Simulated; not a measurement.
# Ni2SrSb2, PBE: a self-consistent calculation at fixed positions

Program: an electronic-structure code (development build), plane waves with its own PAW datasets. The cell is strained, with displaced atoms. It was generated, and needn't be a real material.

## Input

Lengths are in Å, energies in eV and positions fractional. Keys for the starting density, mixing and convergence are left out.

```yaml
crystal:
  lattice:
    - [4.8e-05, 4.447512, -0.001791]
    - [4.445044, 4.8e-05, -9.1e-05]
    - [2.222656, 2.225944, -5.370633]
  atoms:
    - { symbol: Ni, position: [0.755946, 0.255778, 0.505778] }
    - { symbol: Ni, position: [0.237025, 0.724662, 0.498337] }
    - { symbol: Sr, position: [0.025249, 0.989167, 0.998169] }
    - { symbol: Sb, position: [0.346341, 0.400271, 0.264029] }
    - { symbol: Sb, position: [0.648156, 0.633104, 0.750407] }
kpoints:
  mp_grid: { grid: [5, 5, 4], shift: [0.5, 0.5, 0.5] }
magnetization:
  spin_polarized: false
scf:
  occupations: { method: fermi_dirac }
  lower_state_search: "off"
hamiltonian:
  pseudopotentials: { kind: paw }
  xc: pbe
basis:
  ecutwfc: 420
```

## Result

- Free energy: -28194.6669 eV per cell, -5638.9334 eV per atom (its zero depends on the PAW datasets)
- Energy extrapolated to zero smearing: -28194.6192 eV per cell
- Valence electrons: 76
- k-points at the start of the run: 50
- Spin: not polarised

Electrons near each atom are the smooth valence density's integral over a sphere (radii in Å: Ni 1.38, Sr 1.40, Sb 1.40). The spheres may overlap, only waves up to 11 Å⁻¹ are summed, and the values aren't ionic charges.

| Atom | Electrons |
|---|---|
| Ni 1 | 17.62 |
| Ni 2 | 17.69 |
| Sr 3 | 8.06 |
| Sb 4 | 13.36 |
| Sb 5 | 13.32 |

Long-wave Fourier components of the smooth valence density, as the integral over the cell of the density times exp(-iG·r), in electrons:

| h k l | d, Å | Re | Im |
|---|---|---|---|
| 0 0 1 | 5.370 | -26.4 | 0.56 |
| 1 0 1 | 4.110 | -13.7 | -0.47 |
| 1 0 0 | 4.108 | -4.80 | -1.18 |
| 0 1 1 | 4.107 | -3.84 | 2.78 |
| 0 1 0 | 4.107 | -13.0 | 1.96 |
| 1 1 1 | 3.144 | -4.33 | -4.79 |
| 1 -1 0 | 3.144 | -5.30 | 2.22 |
| 1 0 2 | 2.790 | 17.8 | -1.38 |
| 0 1 2 | 2.788 | 13.4 | -2.34 |
| 0 1 -1 | 2.788 | 17.7 | -0.31 |
| 1 0 -1 | 2.788 | 17.1 | 0.13 |
| 1 1 2 | 2.714 | 29.7 | 1.15 |
| 1 -1 1 | 2.714 | 32.6 | -2.01 |
| 1 -1 -1 | 2.712 | 25.6 | -2.36 |

This state isn't known to be the ground state. Spin polarisation was switched off, and a magnetic state may lie much lower.
